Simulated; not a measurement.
# Ge4Eu4Ti4, r2SCAN: a self-consistent calculation at fixed positions

Program: an electronic-structure code (development build), plane waves with its own PAW datasets. The cell is a known structure type with other elements put in, at an estimated volume. It was generated, and needn't be a real material.

## Input

Lengths are in Å, energies in eV and positions fractional. Keys for the starting density, mixing and convergence are left out.

```yaml
crystal:
  lattice:
    - [2.09571843, 6.28715529, -7.93599165]
    - [4.19143686, 0.0, 0.0]
    - [-2.09571843, 2.09571843, 7.93599165]
  atoms:
    - { symbol: Ge, position: [0.439, 0.122, 0.683] }
    - { symbol: Ge, position: [0.939, 0.122, 0.183] }
    - { symbol: Ge, position: [0.061, 0.878, 0.817] }
    - { symbol: Ge, position: [0.561, 0.878, 0.317] }
    - { symbol: Eu, position: [0.3365, 0.327, 0.9905] }
    - { symbol: Eu, position: [0.8365, 0.327, 0.4905] }
    - { symbol: Eu, position: [0.1635, 0.673, 0.5095] }
    - { symbol: Eu, position: [0.6635, 0.673, 0.0095] }
    - { symbol: Ti, position: [0.25, 0.0, 0.25] }
    - { symbol: Ti, position: [0.75, 0.0, 0.75] }
    - { symbol: Ti, position: [0.0, 0.5, 0.0] }
    - { symbol: Ti, position: [0.5, 0.5, 0.5] }
kpoints:
  mp_grid: { grid: [3, 5, 3], shift: [0.0, 0.5, 0.5] }
magnetization:
  spin_polarized: true
scf:
  occupations: { method: fermi_dirac }
hamiltonian:
  pseudopotentials: { kind: paw }
  xc: r2scan
basis:
  ecutwfc: 500
```

## Result

- Free energy: -62357.4981 eV per cell, -5196.4582 eV per atom (its zero depends on the PAW datasets)
- Energy extrapolated to zero smearing: -62357.2785 eV per cell
- Valence electrons: 172
- k-points at the start of the run: 23
- Spin: collinear
- Total spin moment of the cell: about 32.5 μB

Electrons near each atom are the smooth valence density's integral over a sphere (radii in Å: Ge 1.40, Eu 1.40, Ti 1.40). The spheres may overlap, only waves up to 11 Å⁻¹ are summed, and the values aren't ionic charges. The spin moments are the program's own, from other spheres that don't overlap.

| Atom | Electrons | Spin moment, μB |
|---|---|---|
| Ge 1 | 13.11 | -0.15 |
| Ge 2 | 13.11 | -0.15 |
| Ge 3 | 13.11 | -0.15 |
| Ge 4 | 13.11 | -0.15 |
| Eu 5 | 14.85 | 6.74 |
| Eu 6 | 14.85 | 6.74 |
| Eu 7 | 14.85 | 6.74 |
| Eu 8 | 14.85 | 6.74 |
| Ti 9 | 10.64 | 0.96 |
| Ti 10 | 10.64 | 0.96 |
| Ti 11 | 10.64 | 0.95 |
| Ti 12 | 10.64 | 0.95 |

Long-wave Fourier components of the smooth valence density, as its integral over the cell times exp(-iG·r), in electrons:

| h k l | d, Å | Re | Im |
|---|---|---|---|
| 1 0 -1 | 7.936 | 11.3 | 0.00 |
| 0 1 0 | 4.053 | 10.0 | 0.00 |
| 1 0 1 | 4.053 | 10.0 | 0.00 |
| 1 1 -1 | 4.053 | 10.0 | 0.00 |
| 2 0 0 | 4.053 | 10.0 | 0.00 |
| 2 0 -2 | 3.968 | -27.0 | 0.00 |
| 0 0 2 | 3.285 | 14.0 | 0.00 |
| 1 -1 -1 | 3.285 | 14.0 | 0.00 |
| 2 1 -2 | 3.285 | 14.0 | 0.00 |
| 3 0 -1 | 3.285 | 14.0 | 0.00 |
| 1 -1 1 | 2.964 | 48.6 | 0.00 |
| 2 1 0 | 2.964 | 48.6 | 0.00 |
| 0 1 -2 | 2.776 | -46.3 | 0.00 |
| 1 1 1 | 2.776 | -46.3 | 0.00 |

This state isn't known to be the ground state.
